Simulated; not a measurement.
# PdTh, HSE06: a self-consistent calculation at fixed positions

Program: an electronic-structure code (development build), plane waves with its own PAW datasets. The cell is a known structure type with other elements put in, at an estimated volume. It was generated, and needn't be a real material.

## Input

Lengths are in Å, energies in eV and positions fractional. Keys for the starting density, mixing and convergence are left out.

```yaml
crystal:
  lattice:
    - [3.730432, 0.0, 0.0]
    - [0.0, 3.730432, 0.0]
    - [0.0, 0.0, 3.730432]
  atoms:
    - { symbol: Pd, position: [0.5, 0.5, 0.5], spin: 1.0 }
    - { symbol: Th, position: [0.0, 0.0, 0.0] }
kpoints:
  mp_grid: { grid: [3, 3, 3], shift: [0, 0, 0] }
magnetization:
  spin_polarized: true
scf:
  occupations: { method: gaussian, width: 0.1494 }
hamiltonian:
  pseudopotentials: { kind: paw }
  xc: hse06
basis:
  ecutwfc: 420
```

## Result

The hybrid ran on the mesh above. Its free energy and density were then corrected to a 5×5×5 mesh, by adding the change that a PBE run showed between the two meshes.

- Free energy: -20212.5956 eV per cell, -10106.2978 eV per atom (its zero depends on the PAW datasets)
- Valence electrons: 30
- k-points at the start of the run: 4
- Spin: collinear
- Total spin moment of the cell: about 0.3 μB

Electrons near each atom are the smooth valence density's integral over a sphere (radii in Å: Pd 1.40, Th 1.40). The spheres may overlap, only waves up to 11 Å⁻¹ are summed, and the values aren't ionic charges. The spin moments are the program's own, from other spheres that don't overlap.

| Atom | Electrons | Spin moment, μB |
|---|---|---|
| Pd 1 | 17.30 | 0.11 |
| Th 2 | 8.40 | 0.18 |

Long-wave Fourier components of the smooth valence density, as the integral over the cell of the density times exp(-iG·r), in electrons:

| h k l | d, Å | Re | Im |
|---|---|---|---|
| 0 0 1 | 3.730 | -8.14 | 0.00 |
| 0 1 0 | 3.730 | -8.14 | 0.00 |
| 1 0 0 | 3.730 | -8.14 | 0.00 |
| 0 1 1 | 2.638 | 13.1 | 0.00 |
| 0 1 -1 | 2.638 | 13.1 | 0.00 |
| 1 0 1 | 2.638 | 13.1 | 0.00 |
| 1 0 -1 | 2.638 | 13.1 | 0.00 |
| 1 1 0 | 2.638 | 13.1 | 0.00 |
| 1 -1 0 | 2.638 | 13.1 | 0.00 |
| 1 1 1 | 2.154 | -6.63 | 0.00 |
| 1 1 -1 | 2.154 | -6.63 | 0.00 |
| 1 -1 1 | 2.154 | -6.63 | 0.00 |
| 1 -1 -1 | 2.154 | -6.63 | 0.00 |
| 0 0 2 | 1.865 | 7.22 | 0.00 |

This state isn't known to be the ground state. The atoms' spin moments are those before the correction to the finer mesh.
